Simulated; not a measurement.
# SrFe2As2, PBE: a self-consistent calculation at fixed positions

Program: an electronic-structure code (development build), plane waves with its own PAW datasets. The cell matches entry 9016523 of the Crystallography Open Database, at 1.010 times its volume per atom.

## Input

Lengths are in Å, energies in eV and positions fractional. Keys for the starting density, mixing and convergence are left out.

```yaml
crystal:
  lattice:
    - [-2.798599, 2.768096, 0.0]
    - [0.0, 2.768096, 6.16908]
    - [2.798599, 2.768096, 0.0]
  atoms:
    - { symbol: Sr, position: [0.0, 0.0, 0.0] }
    - { symbol: Fe, position: [0.75, 0.5, 0.25] }
    - { symbol: Fe, position: [0.25, 0.5, 0.75] }
    - { symbol: As, position: [0.6388, 0.7224, 0.6388] }
    - { symbol: As, position: [0.3612, 0.2776, 0.3612] }
kpoints:
  mp_grid: { grid: [5, 3, 5], shift: [0.0, 0.5, 0.0] }
magnetization:
  spin_polarized: false
scf:
  occupations: { method: fermi_dirac }
  lower_state_search: "off"
hamiltonian:
  pseudopotentials: { kind: paw }
  xc: pbe
basis:
  ecutwfc: 420
```

## Result

- Free energy: -22219.9433 eV per cell, -4443.9887 eV per atom (its zero depends on the PAW datasets)
- Energy extrapolated to zero smearing: -22219.8544 eV per cell
- Valence electrons: 72
- k-points at the start of the run: 24
- Spin: not polarised

Electrons near each atom are the smooth valence density's integral over a sphere (radii in Å: Sr 1.40, Fe 1.40, As 1.40). The spheres may overlap, only waves up to 11 Å⁻¹ are summed, and the values aren't ionic charges.

| Atom | Electrons |
|---|---|
| Sr 1 | 8.07 |
| Fe 2 | 15.85 |
| Fe 3 | 15.85 |
| As 4 | 14.34 |
| As 5 | 14.34 |

Long-wave Fourier components of the smooth valence density, as its integral over the cell times exp(-iG·r), in electrons:

| h k l | d, Å | Re | Im |
|---|---|---|---|
| 0 1 0 | 6.169 | -26.1 | 0.00 |
| 0 0 1 | 3.750 | -8.92 | 0.00 |
| 0 1 1 | 3.750 | -8.92 | 0.00 |
| 1 0 0 | 3.750 | -8.92 | 0.00 |
| 1 1 0 | 3.750 | -8.92 | 0.00 |
| 0 2 0 | 3.084 | 8.62 | 0.00 |
| 0 1 -1 | 2.844 | 21.0 | 0.00 |
| 0 2 1 | 2.844 | 21.0 | 0.00 |
| 1 -1 0 | 2.844 | 21.0 | 0.00 |
| 1 2 0 | 2.844 | 21.0 | 0.00 |
| 1 0 -1 | 2.799 | 1.51 | 0.00 |
| 1 1 1 | 2.768 | 1.44 | 0.00 |
| 1 1 -1 | 2.549 | 21.3 | 0.00 |
| 1 -1 -1 | 2.549 | 21.3 | 0.00 |

This state isn't known to be the ground state.
